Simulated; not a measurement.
# SiF4Fe2Sn2Ti2, PBE: a self-consistent calculation at fixed positions

Program: an electronic-structure code (development build), plane waves with its own PAW datasets. The cell is a stack of two films. It was generated, and needn't be a real material.

## Input

Lengths are in Å, energies in eV and positions fractional. Keys for the starting density, mixing and convergence are left out.

```yaml
crystal:
  lattice:
    - [4.566851, -0.042453, 0.000894]
    - [1.855731, 4.194089, -0.053106]
    - [0.002227, -0.147091, 11.616504]
  atoms:
    - { symbol: Si, position: [0.229247, 0.81604, 0.289583] }
    - { symbol: F, position: [0.531187, 0.840518, 0.316024] }
    - { symbol: F, position: [0.561846, 0.450613, 0.063204] }
    - { symbol: F, position: [0.028676, 0.027476, 0.175963] }
    - { symbol: F, position: [0.22002, 0.477439, 0.313646] }
    - { symbol: Fe, position: [0.381755, 0.464059, 0.464891] }
    - { symbol: Fe, position: [0.705168, 0.828061, 0.758864] }
    - { symbol: Sn, position: [0.035566, 0.132941, 0.614428] }
    - { symbol: Sn, position: [0.319109, 0.479176, 0.899586] }
    - { symbol: Ti, position: [0.72298, 0.811254, 0.547995] }
    - { symbol: Ti, position: [0.021627, 0.191351, 0.838968] }
kpoints:
  mp_grid: { grid: [4, 4, 2], shift: [0.5, 0.0, 0.0] }
magnetization:
  spin_polarized: false
scf:
  occupations: { method: fermi_dirac }
  lower_state_search: "off"
hamiltonian:
  pseudopotentials: { kind: paw }
  xc: pbe
basis:
  ecutwfc: 420
```

## Result

- Free energy: -29870.8568 eV per cell, -2715.5324 eV per atom (its zero depends on the PAW datasets)
- Energy extrapolated to zero smearing: -29870.6560 eV per cell
- Valence electrons: 116
- k-points at the start of the run: 16
- Spin: not polarised

Electrons near each atom are the smooth valence density's integral over a sphere (radii in Å: Si 1.40, F 0.96, Fe 1.40, Sn 1.40, Ti 1.40). The spheres may overlap, only waves up to 11 Å⁻¹ are summed, and the values aren't ionic charges.

| Atom | Electrons |
|---|---|
| Si 1 | 7.10 |
| F 2 | 6.88 |
| F 3 | 6.62 |
| F 4 | 6.70 |
| F 5 | 6.84 |
| Fe 6 | 15.53 |
| Fe 7 | 15.35 |
| Sn 8 | 12.35 |
| Sn 9 | 12.34 |
| Ti 10 | 10.81 |
| Ti 11 | 10.93 |

Long-wave Fourier components of the smooth valence density, as its integral over the cell times exp(-iG·r), in electrons:

| h k l | d, Å | Re | Im |
|---|---|---|---|
| 0 0 1 | 11.614 | -15.3 | 17.1 |
| 0 0 2 | 5.807 | -2.77 | 11.2 |
| 0 1 0 | 4.210 | -5.10 | 2.72 |
| 1 0 0 | 4.193 | -4.61 | -5.44 |
| 0 1 -1 | 3.991 | -5.36 | -18.1 |
| 1 0 1 | 3.957 | -11.5 | 9.09 |
| 1 0 -1 | 3.931 | 18.7 | -11.3 |
| 0 1 1 | 3.926 | -2.02 | 1.43 |
| 0 0 3 | 3.871 | -15.4 | 4.83 |
| 1 1 0 | 3.824 | 3.08 | 5.88 |
| 1 1 -1 | 3.646 | 4.74 | 8.98 |
| 1 1 1 | 3.617 | 14.4 | -17.3 |
| 0 1 -2 | 3.450 | -22.9 | 10.9 |
| 1 0 2 | 3.417 | 4.51 | -21.2 |

This state isn't known to be the ground state.
